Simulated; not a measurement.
# Ir6Hf2B8, r2SCAN: a self-consistent calculation at fixed positions

Program: an electronic-structure code (development build), plane waves with its own PAW datasets. The cell is strained, with displaced atoms. It was generated, and needn't be a real material.

## Input

Lengths are in Å, energies in eV and positions fractional. Keys for the starting density, mixing and convergence are left out.

```yaml
crystal:
  lattice:
    - [7.62587, -0.050492, -0.030379]
    - [-3.856663, 6.614489, 0.112055]
    - [-0.014034, 0.051672, 3.622265]
  atoms:
    - { symbol: Ir, position: [0.07124, 0.333762, 0.240644] }
    - { symbol: Ir, position: [0.742251, 0.083488, 0.748531] }
    - { symbol: Ir, position: [0.672396, 0.730923, 0.2312] }
    - { symbol: Ir, position: [0.940547, 0.682545, 0.751311] }
    - { symbol: Ir, position: [0.254633, 0.933377, 0.243651] }
    - { symbol: Ir, position: [0.339165, 0.267821, 0.74025] }
    - { symbol: Hf, position: [0.327607, 0.658461, 0.725674] }
    - { symbol: Hf, position: [0.664382, 0.338242, 0.227593] }
    - { symbol: B, position: [0.99358, 0.005928, 0.018534] }
    - { symbol: B, position: [0.000302, 0.99337, 0.518366] }
    - { symbol: B, position: [0.401725, 0.459925, 0.24189] }
    - { symbol: B, position: [0.955236, 0.403667, 0.74128] }
    - { symbol: B, position: [0.556918, 0.956073, 0.241458] }
    - { symbol: B, position: [0.597696, 0.565614, 0.741326] }
    - { symbol: B, position: [0.060334, 0.612225, 0.250105] }
    - { symbol: B, position: [0.441973, 0.064094, 0.730179] }
kpoints:
  mp_grid: { grid: [3, 3, 5], shift: [0.0, 0.5, 0.5] }
magnetization:
  spin_polarized: false
scf:
  occupations: { method: fermi_dirac }
  lower_state_search: "off"
hamiltonian:
  pseudopotentials: { kind: paw }
  xc: r2scan
basis:
  ecutwfc: 500
```

## Result

- Free energy: -104418.8200 eV per cell, -6526.1762 eV per atom (its zero depends on the PAW datasets)
- Energy extrapolated to zero smearing: -104418.7427 eV per cell
- Valence electrons: 178
- k-points at the start of the run: 23
- Spin: not polarised

Electrons near each atom are the smooth valence density's integral over a sphere (radii in Å: Ir 1.40, Hf 1.40, B 1.15). The spheres may overlap, only waves up to 11 Å⁻¹ are summed, and the values aren't ionic charges.

| Atom | Electrons |
|---|---|
| Ir 1 | 16.37 |
| Ir 2 | 16.34 |
| Ir 3 | 16.46 |
| Ir 4 | 16.35 |
| Ir 5 | 16.38 |
| Ir 6 | 16.43 |
| Hf 7 | 24.06 |
| Hf 8 | 24.02 |
| B 9 | 2.95 |
| B 10 | 2.94 |
| B 11 | 3.23 |
| B 12 | 3.15 |
| B 13 | 2.98 |
| B 14 | 3.25 |
| B 15 | 3.15 |
| B 16 | 3.14 |

Long-wave Fourier components of the smooth valence density, as the integral over the cell of the density times exp(-iG·r), in electrons:

| h k l | d, Å | Re | Im |
|---|---|---|---|
| 1 -1 0 | 6.637 | -10.1 | -2.19 |
| 0 1 0 | 6.587 | -14.6 | -0.71 |
| 1 0 0 | 6.562 | -10.8 | -1.23 |
| 1 -2 0 | 3.827 | 6.10 | -4.53 |
| 2 -1 0 | 3.813 | 7.45 | 1.65 |
| 1 1 0 | 3.784 | 11.9 | 3.61 |
| 0 0 1 | 3.621 | 1.35 | 0.07 |
| 2 -2 0 | 3.319 | -29.7 | -3.25 |
| 0 2 0 | 3.293 | -27.9 | -1.36 |
| 2 0 0 | 3.281 | -27.7 | -1.82 |
| 0 1 1 | 3.213 | -16.6 | -2.73 |
| 1 -1 -1 | 3.207 | 19.3 | -2.07 |
| 1 0 1 | 3.181 | 18.5 | 5.86 |
| 1 0 -1 | 3.160 | -17.6 | 5.24 |

This state isn't known to be the ground state.
